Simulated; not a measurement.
# Ge7Gd3, PBE: a self-consistent calculation at fixed positions

Program: an electronic-structure code (development build), plane waves with its own PAW datasets. The cell is a known structure type with other elements put in, at an estimated volume. It was generated, and needn't be a real material.

## Input

Lengths are in Å, energies in eV and positions fractional. Keys for the starting density, mixing and convergence are left out.

```yaml
crystal:
  lattice:
    - [4.174674, 0.0, 0.0]
    - [2.087337, -12.410803, 0.0]
    - [0.0, 0.0, -4.102221]
  atoms:
    - { symbol: Ge, position: [0.205, 0.59, 0.5] }
    - { symbol: Ge, position: [0.795, 0.41, 0.5] }
    - { symbol: Ge, position: [0.095, 0.81, 0.0] }
    - { symbol: Ge, position: [0.905, 0.19, 0.0] }
    - { symbol: Gd, position: [0.0, 0.0, 0.5] }
    - { symbol: Ge, position: [0.403, 0.194, 0.5] }
    - { symbol: Ge, position: [0.597, 0.806, 0.5] }
    - { symbol: Ge, position: [0.5, 0.0, 0.0] }
    - { symbol: Gd, position: [0.317, 0.366, 0.0] }
    - { symbol: Gd, position: [0.683, 0.634, 0.0] }
kpoints:
  mp_grid: { grid: [5, 2, 5], shift: [0.0, 0.5, 0.5] }
magnetization:
  spin_polarized: false
scf:
  occupations: { method: fermi_dirac }
  lower_state_search: "off"
hamiltonian:
  pseudopotentials: { kind: paw }
  xc: pbe
basis:
  ecutwfc: 420
```

## Result

- Free energy: -58045.2678 eV per cell, -5804.5268 eV per atom (its zero depends on the PAW datasets)
- Energy extrapolated to zero smearing: -58044.0823 eV per cell
- Valence electrons: 152
- k-points at the start of the run: 15
- Spin: not polarised

Electrons near each atom are the smooth valence density's integral over a sphere (radii in Å: Ge 1.40, Gd 1.40). The spheres may overlap, only waves up to 11 Å⁻¹ are summed, and the values aren't ionic charges.

| Atom | Electrons |
|---|---|
| Ge 1 | 12.84 |
| Ge 2 | 12.84 |
| Ge 3 | 12.78 |
| Ge 4 | 12.78 |
| Gd 5 | 16.05 |
| Ge 6 | 12.81 |
| Ge 7 | 12.81 |
| Ge 8 | 12.88 |
| Gd 9 | 15.91 |
| Gd 10 | 15.91 |

Long-wave Fourier components of the smooth valence density, as its integral over the cell times exp(-iG·r), in electrons:

| h k l | d, Å | Re | Im |
|---|---|---|---|
| 0 1 0 | 12.411 | 4.28 | 0.00 |
| 0 2 0 | 6.205 | -2.25 | 0.00 |
| 0 3 0 | 4.137 | 8.95 | 0.00 |
| 1 0 0 | 4.117 | -2.35 | 0.00 |
| 1 1 0 | 4.117 | -2.35 | 0.00 |
| 0 0 1 | 4.102 | 1.81 | 0.00 |
| 0 1 1 | 3.895 | 0.44 | 0.00 |
| 0 1 -1 | 3.895 | 0.44 | 0.00 |
| 1 2 0 | 3.727 | 9.71 | 0.00 |
| 1 -1 0 | 3.727 | 9.71 | 0.00 |
| 0 2 1 | 3.422 | -12.1 | 0.00 |
| 0 2 -1 | 3.422 | -12.1 | 0.00 |
| 1 3 0 | 3.195 | 2.04 | 0.00 |
| 1 -2 0 | 3.195 | 2.04 | 0.00 |

This state isn't known to be the ground state.
